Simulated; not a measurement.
# Co2N4C2, PBE: a self-consistent calculation at fixed positions

Program: an electronic-structure code (development build), plane waves with its own PAW datasets. The cell is a known structure type with other elements put in, at an estimated volume. It was generated, and needn't be a real material.

## Input

Lengths are in Å, energies in eV and positions fractional. Keys for the starting density, mixing and convergence are left out.

```yaml
crystal:
  lattice:
    - [3.181449, 0.0, 0.0]
    - [-1.590725, 2.755218, 0.0]
    - [0.0, 0.0, 9.35477]
  atoms:
    - { symbol: Co, position: [0.0, 0.0, 0.5], spin: 3, spin_axis: [0.64691, 0.62265, 0.44024] }
    - { symbol: Co, position: [0.0, 0.0, 0.0], spin: 3, spin_axis: [-0.35718, 0.77986, 0.51404] }
    - { symbol: "N", position: [0.6667, 0.3333, 0.383] }
    - { symbol: "N", position: [0.3334, 0.6667, 0.883] }
    - { symbol: "N", position: [0.6667, 0.3333, 0.117] }
    - { symbol: "N", position: [0.3333, 0.6666, 0.617] }
    - { symbol: C, position: [0.6667, 0.3333, 0.25] }
    - { symbol: C, position: [0.3334, 0.6667, 0.75] }
kpoints:
  mp_grid: { grid: [6, 6, 2], shift: [0.0, 0.0, 0.5] }
magnetization:
  noncollinear: true
  spin_orbit: false
scf:
  occupations: { method: fermi_dirac }
hamiltonian:
  pseudopotentials: { kind: paw }
  xc: pbe
basis:
  ecutwfc: 420
```

## Result

- Free energy: -12287.6059 eV per cell, -1535.9507 eV per atom (its zero depends on the PAW datasets)
- Energy extrapolated to zero smearing: -12287.4728 eV per cell
- Valence electrons: 62
- k-points at the start of the run: 36
- Spin: spinor wavefunctions
- Total spin moment of the cell: about (0.0, 0.0, 0.0) μB

Electrons near each atom are the smooth valence density's integral over a sphere (radii in Å: Co 1.39, N 1.02, C 1.06). The spheres may overlap, only waves up to 11 Å⁻¹ are summed, and the values aren't ionic charges. The spin moments are the program's own, under a smooth weight round each atom that overlaps its neighbours', so an atom can show some of a neighbour's spin and they needn't add up to the total.

| Atom | Electrons | Spin moment (x, y, z), μB |
|---|---|---|
| Co 1 | 16.56 | 2.09, -0.44, -0.23 |
| Co 2 | 16.56 | -2.09, 0.44, 0.23 |
| N 3 | 5.33 | 0.15, -0.03, -0.02 |
| N 4 | 5.33 | -0.15, 0.03, 0.02 |
| N 5 | 5.33 | -0.15, 0.03, 0.02 |
| N 6 | 5.33 | 0.15, -0.03, -0.02 |
| C 7 | 5.12 | 0.00, 0.00, 0.00 |
| C 8 | 5.12 | 0.00, 0.00, 0.00 |

Long-wave Fourier components of the smooth valence density, as the integral over the cell of the density times exp(-iG·r), in electrons:

| h k l | d, Å | Re | Im |
|---|---|---|---|
| 0 0 2 | 4.677 | 25.1 | 0.00 |
| 0 1 0 | 2.755 | 15.6 | 0.00 |
| 1 -1 0 | 2.755 | 15.6 | 0.00 |
| 1 0 0 | 2.755 | 15.6 | 0.00 |
| 0 1 1 | 2.643 | -10.3 | 0.00 |
| 0 1 -1 | 2.643 | 10.3 | 0.00 |
| 1 -1 1 | 2.643 | -10.3 | 0.00 |
| 1 -1 -1 | 2.643 | 10.3 | 0.00 |
| 1 0 1 | 2.643 | 10.3 | 0.00 |
| 1 0 -1 | 2.643 | -10.3 | 0.00 |
| 0 1 2 | 2.374 | 22.9 | 0.00 |
| 0 1 -2 | 2.374 | 22.9 | 0.00 |
| 1 -1 2 | 2.374 | 22.9 | 0.00 |
| 1 -1 -2 | 2.374 | 22.9 | 0.00 |

This state isn't known to be the ground state.
